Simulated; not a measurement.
# Au5Ca, LDA: a self-consistent calculation at fixed positions

Program: an electronic-structure code (development build), plane waves with its own PAW datasets. The cell is strained, with displaced atoms. It was generated, and needn't be a real material.

## Input

Lengths are in Å, energies in eV and positions fractional. Keys for the starting density, mixing and convergence are left out.

```yaml
crystal:
  lattice:
    - [-0.023978, 3.879516, 3.882356]
    - [3.854044, -0.00426, 3.862638]
    - [3.876814, 3.882569, -0.02703]
  atoms:
    - { symbol: Au, position: [0.232411, 0.262571, 0.259373] }
    - { symbol: Ca, position: [0.978486, 0.006063, 0.009268] }
    - { symbol: Au, position: [0.621302, 0.628708, 0.63218] }
    - { symbol: Au, position: [0.126786, 0.636977, 0.618452] }
    - { symbol: Au, position: [0.621621, 0.638106, 0.118808] }
    - { symbol: Au, position: [0.621443, 0.123469, 0.622667] }
kpoints:
  mp_grid: { grid: [4, 4, 4], shift: [0.0, 0.0, 0.0] }
magnetization:
  spin_polarized: false
scf:
  occupations: { method: fermi_dirac, width: 0.0457 }
  lower_state_search: "off"
hamiltonian:
  pseudopotentials: { kind: paw }
  xc: lda
basis:
  ecutwfc: 420
```

## Result

- Free energy: -66099.5203 eV per cell, -11016.5867 eV per atom (its zero depends on the PAW datasets)
- Energy extrapolated to zero smearing: -66099.5081 eV per cell
- Valence electrons: 105
- k-points at the start of the run: 36
- Spin: not polarised

Electrons near each atom are the smooth valence density's integral over a sphere (radii in Å: Au 1.40, Ca 1.40). The spheres may overlap, only waves up to 11 Å⁻¹ are summed, and the values aren't ionic charges.

| Atom | Electrons |
|---|---|
| Au 1 | 17.69 |
| Ca 2 | 8.43 |
| Au 3 | 17.95 |
| Au 4 | 17.93 |
| Au 5 | 17.94 |
| Au 6 | 17.95 |

Long-wave Fourier components of the smooth valence density, as the integral over the cell of the density times exp(-iG·r), in electrons:

| h k l | d, Å | Re | Im |
|---|---|---|---|
| 0 0 1 | 4.503 | -14.7 | 6.10 |
| 1 0 0 | 4.498 | -13.3 | 6.45 |
| 0 1 0 | 4.468 | -13.1 | 7.93 |
| 1 1 1 | 4.462 | -13.3 | -6.15 |
| 1 1 0 | 3.886 | -7.52 | 0.18 |
| 1 0 1 | 3.883 | -8.46 | -0.23 |
| 0 1 1 | 3.877 | -8.47 | 1.31 |
| 1 0 -1 | 2.761 | 15.7 | 4.40 |
| 0 1 -1 | 2.749 | 15.9 | 0.23 |
| 2 1 1 | 2.744 | 15.7 | 3.36 |
| 1 -1 0 | 2.744 | 15.6 | 3.70 |
| 1 1 2 | 2.743 | 15.8 | 0.37 |
| 1 2 1 | 2.728 | 15.6 | -3.40 |
| 1 1 -1 | 2.352 | 16.1 | -22.5 |

This state isn't known to be the ground state.
